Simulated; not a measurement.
# DyAg2In, r2SCAN +U with spin-orbit coupling: a self-consistent calculation at fixed positions

Program: an electronic-structure code (development build), plane waves with its own PAW datasets. The cell is strained, with displaced atoms. It was generated, and needn't be a real material.

## Input

Lengths are in Å, energies in eV and positions fractional. Keys for the starting density, mixing and convergence are left out.

```yaml
crystal:
  lattice:
    - [-0.00469, 3.403298, 3.519978]
    - [3.436536, 0.017176, 3.498113]
    - [3.414932, 3.359828, 0.03878]
  atoms:
    - { symbol: Dy, position: [0.990258, 0.9631, 0.060025] }
    - { symbol: Ag, position: [0.289231, 0.239162, 0.226765] }
    - { symbol: Ag, position: [0.733081, 0.762316, 0.743077] }
    - { symbol: In, position: [0.499701, 0.468353, 0.505338] }
kpoints:
  mp_grid: { grid: [5, 5, 5], shift: [0.0, 0.0, 0.5] }
magnetization:
  noncollinear: true
  spin_orbit: true
scf:
  occupations: { method: fermi_dirac }
hamiltonian:
  pseudopotentials: { kind: paw_fr }
  xc: r2scan
  hubbard:
    projectors: all-electron-ortho-atomic
    sites: [{ species: Dy, l: f, u: 2.45, j: 0.7 }]
basis:
  ecutwfc: 500
```

## Result

- Free energy: -31389.2878 eV per cell, -7847.3220 eV per atom (its zero depends on the PAW datasets)
- Energy extrapolated to zero smearing: -31389.2071 eV per cell
- Valence electrons: 71
- k-points at the start of the run: 63
- Spin: spinor wavefunctions, with every site's spin moment under 0.01 μB

Electrons near each atom are the smooth valence density's integral over a sphere (radii in Å: Dy 1.40, Ag 1.40, In 1.40). The spheres may overlap, only waves up to 11 Å⁻¹ are summed, and the values aren't ionic charges.

| Atom | Electrons |
|---|---|
| Dy 1 | 17.93 |
| Ag 2 | 18.21 |
| Ag 3 | 18.22 |
| In 4 | 11.56 |

Eigenvalues of the Hubbard occupation matrices (spin and orbital together):

- Dy 1 4f: 0.01 0.01 0.01 0.01 0.71 0.71 1.00 1.00 1.00 1.00 1.00 1.00 1.00 1.00

Long-wave Fourier components of the smooth valence density, as its integral over the cell times exp(-iG·r), in electrons:

| h k l | d, Å | Re | Im |
|---|---|---|---|
| 1 0 0 | 3.987 | 0.33 | 1.27 |
| 1 1 1 | 3.979 | 7.22 | -2.78 |
| 0 1 0 | 3.953 | 7.51 | 1.58 |
| 0 0 1 | 3.920 | 6.01 | -5.02 |
| 1 1 0 | 3.489 | -5.97 | 7.82 |
| 0 1 1 | 3.428 | -5.36 | -3.08 |
| 1 0 1 | 3.373 | -5.86 | -5.18 |
| 1 2 1 | 2.451 | 37.5 | 4.09 |
| 2 1 1 | 2.447 | 37.3 | -0.25 |
| 1 0 -1 | 2.439 | 36.0 | 1.33 |
| 1 -1 0 | 2.413 | 36.5 | -4.28 |
| 0 1 -1 | 2.404 | 35.1 | 5.30 |
| 1 1 2 | 2.395 | 35.8 | -1.48 |
| 2 2 1 | 2.106 | 1.50 | 0.25 |

A later search on this cell and these settings reached a state 1190 meV per atom lower, so the state above isn't the ground state. An open f shell has many self-consistent states, and a run often ends in a higher one.
